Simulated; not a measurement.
# NiCl2, PBE: a self-consistent calculation at fixed positions

Program: an electronic-structure code (development build), plane waves with its own PAW datasets. The cell is strained, with displaced atoms. It was generated, and needn't be a real material.

## Input

Lengths are in Å, energies in eV and positions fractional. Keys for the starting density, mixing and convergence are left out.

```yaml
crystal:
  lattice:
    - [0.010753, -1.913825, 3.085882]
    - [1.044725, -1.614503, -3.094786]
    - [5.319638, 1.628722, 3.09547]
  atoms:
    - { symbol: Ni, position: [0.988643, 0.012133, 0.004408] }
    - { symbol: Cl, position: [0.769469, 0.252752, 0.737702] }
    - { symbol: Cl, position: [0.233278, 0.751941, 0.257577] }
kpoints:
  mp_grid: { grid: [6, 6, 3], shift: [0.5, 0.5, 0.5] }
magnetization:
  spin_polarized: false
scf:
  occupations: { method: fermi_dirac }
  lower_state_search: "off"
hamiltonian:
  pseudopotentials: { kind: paw }
  xc: pbe
basis:
  ecutwfc: 420
```

## Result

- Free energy: -7999.2453 eV per cell, -2666.4151 eV per atom (its zero depends on the PAW datasets)
- Energy extrapolated to zero smearing: -7999.1249 eV per cell
- Valence electrons: 32
- k-points at the start of the run: 54
- Spin: not polarised

Electrons near each atom are the smooth valence density's integral over a sphere (radii in Å: Ni 1.38, Cl 1.28). The spheres may overlap, only waves up to 11 Å⁻¹ are summed, and the values aren't ionic charges.

| Atom | Electrons |
|---|---|
| Ni 1 | 16.90 |
| Cl 2 | 6.07 |
| Cl 3 | 6.08 |

Long-wave Fourier components of the smooth valence density, as its integral over the cell times exp(-iG·r), in electrons:

| h k l | d, Å | Re | Im |
|---|---|---|---|
| 0 0 1 | 6.012 | 15.7 | -0.46 |
| 0 1 0 | 3.130 | 13.7 | -1.05 |
| 1 0 0 | 3.125 | 14.5 | 0.97 |
| 1 -1 1 | 3.091 | 13.2 | 1.63 |
| 0 0 2 | 3.006 | 6.59 | -0.96 |
| 0 1 -1 | 3.005 | 6.56 | -0.45 |
| 1 0 1 | 2.987 | 6.59 | 0.55 |
| 1 -1 0 | 2.962 | 6.51 | 1.95 |
| 1 0 -1 | 2.599 | 17.8 | 1.12 |
| 0 1 1 | 2.593 | 17.9 | -1.31 |
| 1 -1 2 | 2.576 | 17.8 | 1.34 |
| 0 1 -2 | 2.392 | 12.5 | -0.27 |
| 1 0 2 | 2.376 | 11.9 | 0.19 |
| 1 -1 -1 | 2.366 | 12.4 | 2.07 |

This state isn't known to be the ground state.
